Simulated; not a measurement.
# W2BiCuO8Ru, PBE: a self-consistent calculation at fixed positions

Program: an electronic-structure code (development build), plane waves with its own PAW datasets. The cell is a crystal's, with a point defect. It was generated, and needn't be a real material.

## Input

Lengths are in Å, energies in eV and positions fractional. Keys for the starting density, mixing and convergence are left out.

```yaml
crystal:
  lattice:
    - [6.382271, -0.067694, 0.064873]
    - [-2.279019, 5.869429, 0.009118]
    - [-0.098831, -2.12254, 4.728409]
  atoms:
    - { symbol: W, position: [0.031682, 0.635303, 0.393651] }
    - { symbol: W, position: [0.397026, 0.591294, 0.881042] }
    - { symbol: Bi, position: [0.685217, 0.089553, 0.645813] }
    - { symbol: Cu, position: [0.221863, 0.068636, 0.129684] }
    - { symbol: O, position: [0.168705, 0.825518, 0.18209] }
    - { symbol: O, position: [0.949751, 0.880848, 0.643429] }
    - { symbol: O, position: [0.805317, 0.395386, 0.098166] }
    - { symbol: O, position: [0.183445, 0.372361, 0.064929] }
    - { symbol: O, position: [0.447371, 0.324452, 0.589915] }
    - { symbol: O, position: [0.689189, 0.834311, 0.099669] }
    - { symbol: O, position: [0.996354, 0.416181, 0.653784] }
    - { symbol: O, position: [0.37005, 0.791622, 0.702389] }
    - { symbol: Ru, position: [0.812246, 0.55387, 0.917935] }
kpoints:
  mp_grid: { grid: [3, 4, 4], shift: [0.5, 0.5, 0.0] }
magnetization:
  spin_polarized: false
scf:
  occupations: { method: fermi_dirac }
  lower_state_search: "off"
hamiltonian:
  pseudopotentials: { kind: paw }
  xc: pbe
basis:
  ecutwfc: 420
```

## Result

- Free energy: -50199.3114 eV per cell, -3861.4855 eV per atom (its zero depends on the PAW datasets)
- Energy extrapolated to zero smearing: -50199.2288 eV per cell
- Valence electrons: 126
- k-points at the start of the run: 24
- Spin: not polarised

Electrons near each atom are the smooth valence density's integral over a sphere (radii in Å: W 1.40, Bi 1.40, Cu 1.40, O 0.95, Ru 1.40). The spheres may overlap, only waves up to 11 Å⁻¹ are summed, and the values aren't ionic charges.

| Atom | Electrons |
|---|---|
| W 1 | 13.18 |
| W 2 | 12.88 |
| Bi 3 | 12.77 |
| Cu 4 | 19.44 |
| O 5 | 5.98 |
| O 6 | 5.65 |
| O 7 | 6.19 |
| O 8 | 5.59 |
| O 9 | 5.60 |
| O 10 | 5.65 |
| O 11 | 5.70 |
| O 12 | 5.75 |
| Ru 13 | 16.63 |

Long-wave Fourier components of the smooth valence density, as its integral over the cell times exp(-iG·r), in electrons:

| h k l | d, Å | Re | Im |
|---|---|---|---|
| 1 0 0 | 5.842 | 12.2 | -6.01 |
| 0 1 0 | 5.346 | -8.05 | 8.73 |
| 1 -1 0 | 5.097 | -8.04 | -16.1 |
| 0 0 1 | 4.741 | 18.7 | 6.81 |
| 0 1 -1 | 4.585 | -7.45 | 13.5 |
| 1 0 -1 | 4.026 | 16.5 | 8.01 |
| 1 -1 1 | 3.979 | -3.22 | -12.8 |
| 1 0 1 | 3.412 | -19.0 | -19.2 |
| 1 1 0 | 3.331 | -6.93 | -6.08 |
| 1 1 -1 | 3.323 | 5.21 | -41.4 |
| 2 -1 0 | 3.153 | -10.3 | -31.2 |
| 1 -1 -1 | 3.119 | 30.6 | 0.36 |
| 1 -2 1 | 3.009 | 7.72 | -20.6 |
| 0 1 1 | 2.996 | -6.50 | -9.62 |

This state isn't known to be the ground state.
